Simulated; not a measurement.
# Ir5Y, r2SCAN: a self-consistent calculation at fixed positions

Program: an electronic-structure code (development build), plane waves with its own PAW datasets. The cell is a known structure type with other elements put in, then strained and with its atoms displaced. It was generated, and needn't be a real material.

## Input

Lengths are in Å, energies in eV and positions fractional. Keys for the starting density, mixing and convergence are left out.

```yaml
crystal:
  lattice:
    - [5.231891, -0.028483, -0.034141]
    - [-2.640612, 4.34246, 0.037641]
    - [-0.027607, 0.019206, 4.26553]
  atoms:
    - { symbol: Ir, position: [0.482789, 0.034854, 0.491011] }
    - { symbol: Ir, position: [0.543379, 0.545593, 0.498196] }
    - { symbol: Ir, position: [0.993705, 0.486076, 0.511812] }
    - { symbol: Ir, position: [0.312278, 0.67313, 0.996906] }
    - { symbol: Ir, position: [0.662539, 0.336372, 0.012493] }
    - { symbol: "Y", position: [0.973866, 0.993513, 0.962833] }
kpoints:
  mp_grid: { grid: [4, 4, 4], shift: [0.5, 0.5, 0.5] }
magnetization:
  spin_polarized: false
scf:
  occupations: { method: fermi_dirac }
  lower_state_search: "off"
hamiltonian:
  pseudopotentials: { kind: paw }
  xc: r2scan
basis:
  ecutwfc: 500
```

## Result

- Free energy: -63604.4617 eV per cell, -10600.7436 eV per atom (its zero depends on the PAW datasets)
- Energy extrapolated to zero smearing: -63604.3561 eV per cell
- Valence electrons: 96
- k-points at the start of the run: 32
- Spin: not polarised

Electrons near each atom are the smooth valence density's integral over a sphere (radii in Å: Ir 1.40, Y 1.40). The spheres may overlap, only waves up to 11 Å⁻¹ are summed, and the values aren't ionic charges.

| Atom | Electrons |
|---|---|
| Ir 1 | 16.56 |
| Ir 2 | 16.40 |
| Ir 3 | 16.49 |
| Ir 4 | 16.30 |
| Ir 5 | 16.46 |
| Y 6 | 8.96 |

Long-wave Fourier components of the smooth valence density, as its integral over the cell times exp(-iG·r), in electrons:

| h k l | d, Å | Re | Im |
|---|---|---|---|
| 1 -1 0 | 4.499 | -19.6 | -4.09 |
| 1 0 0 | 4.455 | -17.1 | 2.96 |
| 0 1 0 | 4.328 | -18.1 | 0.43 |
| 0 0 1 | 4.265 | -5.68 | 1.03 |
| 1 -1 -1 | 3.120 | 4.84 | 0.94 |
| 1 0 -1 | 3.091 | 5.13 | -5.03 |
| 1 0 1 | 3.071 | 6.30 | 1.07 |
| 1 -1 1 | 3.071 | 2.25 | 3.27 |
| 0 1 1 | 3.052 | 4.18 | 1.16 |
| 0 1 -1 | 3.024 | 6.00 | 0.41 |
| 2 -1 0 | 2.616 | 11.7 | 10.3 |
| 1 -2 0 | 2.538 | 13.5 | -5.23 |
| 1 1 0 | 2.515 | 10.8 | -2.73 |
| 2 -2 0 | 2.250 | 17.4 | 3.39 |

This state isn't known to be the ground state.
